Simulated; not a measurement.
# ReO6MoBa2, PBE: a self-consistent calculation at fixed positions

Program: an electronic-structure code (development build), plane waves with its own PAW datasets. The cell is a known structure type with other elements put in, then strained and with its atoms displaced. It was generated, and needn't be a real material.

## Input

Lengths are in Å, energies in eV and positions fractional. Keys for the starting density, mixing and convergence are left out.

```yaml
crystal:
  lattice:
    - [-0.04646, 5.781321, 0.076685]
    - [5.880225, -0.04646, -0.017718]
    - [2.929455, 2.813015, -4.227419]
  atoms:
    - { symbol: Re, position: [0.51253, 0.507436, 0.99511] }
    - { symbol: O, position: [0.220407, 0.233, 0.554824] }
    - { symbol: O, position: [0.791409, 0.787575, 0.442442] }
    - { symbol: Mo, position: [0.977938, 0.971225, 0.024402] }
    - { symbol: Ba, position: [0.765671, 0.254629, 0.49888] }
    - { symbol: Ba, position: [0.245745, 0.740719, 0.521032] }
    - { symbol: O, position: [0.22721, 0.227364, 0.005911] }
    - { symbol: O, position: [0.229124, 0.774142, 0.989802] }
    - { symbol: O, position: [0.763208, 0.772805, 0.997956] }
    - { symbol: O, position: [0.780412, 0.242319, 0.991919] }
kpoints:
  mp_grid: { grid: [4, 4, 4], shift: [0.0, 0.0, 0.0] }
magnetization:
  spin_polarized: false
scf:
  occupations: { method: fermi_dirac }
  lower_state_search: "off"
hamiltonian:
  pseudopotentials: { kind: paw }
  xc: pbe
basis:
  ecutwfc: 420
```

## Result

- Free energy: -31132.2467 eV per cell, -3113.2247 eV per atom (its zero depends on the PAW datasets)
- Energy extrapolated to zero smearing: -31132.1785 eV per cell
- Valence electrons: 85
- k-points at the start of the run: 36
- Spin: not polarised

Electrons near each atom are the smooth valence density's integral over a sphere (radii in Å: Re 1.40, O 0.95, Mo 1.40, Ba 1.40). The spheres may overlap, only waves up to 11 Å⁻¹ are summed, and the values aren't ionic charges.

| Atom | Electrons |
|---|---|
| Re 1 | 13.30 |
| O 2 | 5.64 |
| O 3 | 5.77 |
| Mo 4 | 14.16 |
| Ba 5 | 7.37 |
| Ba 6 | 7.37 |
| O 7 | 5.66 |
| O 8 | 5.71 |
| O 9 | 5.79 |
| O 10 | 5.68 |

Long-wave Fourier components of the smooth valence density, as its integral over the cell times exp(-iG·r), in electrons:

| h k l | d, Å | Re | Im |
|---|---|---|---|
| 0 1 1 | 4.850 | 3.00 | 0.34 |
| 1 0 0 | 4.840 | 5.17 | 2.10 |
| 0 1 0 | 4.825 | 2.84 | 2.08 |
| 1 0 1 | 4.725 | 3.35 | 0.42 |
| 0 0 1 | 4.256 | 20.6 | -0.07 |
| 1 -1 0 | 4.155 | 20.3 | 0.19 |
| 1 1 1 | 4.089 | 19.9 | 0.10 |
| 1 -1 -1 | 3.007 | 14.5 | 0.93 |
| 1 1 0 | 2.970 | 13.8 | 1.03 |
| 0 2 1 | 2.940 | 13.3 | 0.25 |
| 1 -1 1 | 2.940 | 13.6 | -3.02 |
| 1 1 2 | 2.928 | 13.5 | -0.41 |
| 2 0 1 | 2.890 | 13.1 | -1.91 |
| 1 0 -1 | 2.573 | -3.42 | 2.79 |

This state isn't known to be the ground state.
